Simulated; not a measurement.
# KF3CoO6B2La2, a composed functional: a self-consistent calculation at fixed positions

Program: an electronic-structure code (development build), plane waves with its own PAW datasets. The cell is a stack of two films. It was generated, and needn't be a real material.

## Input

Lengths are in Å, energies in eV and positions fractional. Keys for the starting density, mixing and convergence are left out.

```yaml
crystal:
  lattice:
    - [4.127577, 0.001494, 0.001837]
    - [-0.001657, -4.572955, 0.002265]
    - [0.004938, -0.00549, 11.08417]
  atoms:
    - { symbol: K, position: [0.191343, 0.674188, 0.24742] }
    - { symbol: F, position: [0.190177, 0.226509, 0.082344] }
    - { symbol: F, position: [0.703041, 0.20422, 0.235253] }
    - { symbol: F, position: [0.712614, 0.69821, 0.077876] }
    - { symbol: Co, position: [0.676506, 0.182777, 0.073736] }
    - { symbol: O, position: [0.764782, 0.578403, 0.911907] }
    - { symbol: O, position: [0.507329, 0.083636, 0.446594] }
    - { symbol: B, position: [0.516054, 0.570881, 0.835763] }
    - { symbol: B, position: [0.753782, 0.081885, 0.522689] }
    - { symbol: La, position: [0.354259, 0.599484, 0.53562] }
    - { symbol: La, position: [0.907302, 0.089351, 0.81155] }
    - { symbol: O, position: [0.367435, 0.354733, 0.787864] }
    - { symbol: O, position: [0.880928, 0.873015, 0.568642] }
    - { symbol: O, position: [0.866907, 0.330302, 0.562318] }
    - { symbol: O, position: [0.39978, 0.809524, 0.778181] }
kpoints:
  mp_grid: { grid: [4, 4, 2], shift: [0.5, 0.0, 0.0] }
magnetization:
  spin_polarized: false
scf:
  occupations: { method: fermi_dirac }
  lower_state_search: "off"
hamiltonian:
  pseudopotentials: { kind: paw }
  xc: { exchange: b88, correlation: vwn5 }
basis:
  ecutwfc: 420
```

## Result

- Free energy: -25655.5327 eV per cell, -1710.3688 eV per atom (its zero depends on the PAW datasets)
- Energy extrapolated to zero smearing: -25655.4584 eV per cell
- Valence electrons: 111
- k-points at the start of the run: 16
- Spin: not polarised

Electrons near each atom are the smooth valence density's integral over a sphere (radii in Å: K 1.40, F 0.96, Co 1.39, O 0.95, B 1.15, La 1.40). The spheres may overlap, only waves up to 11 Å⁻¹ are summed, and the values aren't ionic charges.

| Atom | Electrons |
|---|---|
| K 1 | 7.82 |
| F 2 | 6.70 |
| F 3 | 6.73 |
| F 4 | 6.68 |
| Co 5 | 16.53 |
| O 6 | 5.90 |
| O 7 | 5.93 |
| B 8 | 6.23 |
| B 9 | 6.94 |
| La 10 | 8.23 |
| La 11 | 8.25 |
| O 12 | 6.05 |
| O 13 | 6.13 |
| O 14 | 6.02 |
| O 15 | 5.96 |

Long-wave Fourier components of the smooth valence density, as its integral over the cell times exp(-iG·r), in electrons:

| h k l | d, Å | Re | Im |
|---|---|---|---|
| 0 0 1 | 11.084 | 11.4 | 2.33 |
| 0 0 2 | 5.542 | 9.19 | -16.7 |
| 0 1 0 | 4.573 | 3.62 | -13.8 |
| 0 1 1 | 4.229 | -8.43 | -13.3 |
| 0 1 -1 | 4.226 | 6.55 | -7.19 |
| 1 0 0 | 4.128 | -10.6 | 19.5 |
| 1 0 1 | 3.869 | 1.07 | 13.3 |
| 1 0 -1 | 3.867 | -8.08 | 10.3 |
| 0 0 3 | 3.695 | -23.8 | -9.62 |
| 0 1 2 | 3.529 | -7.53 | -8.83 |
| 0 1 -2 | 3.526 | 10.7 | -2.15 |
| 1 0 2 | 3.312 | 9.79 | 12.4 |
| 1 0 -2 | 3.309 | -10.9 | 19.6 |
| 1 -1 0 | 3.065 | -11.4 | 6.88 |

This state isn't known to be the ground state.
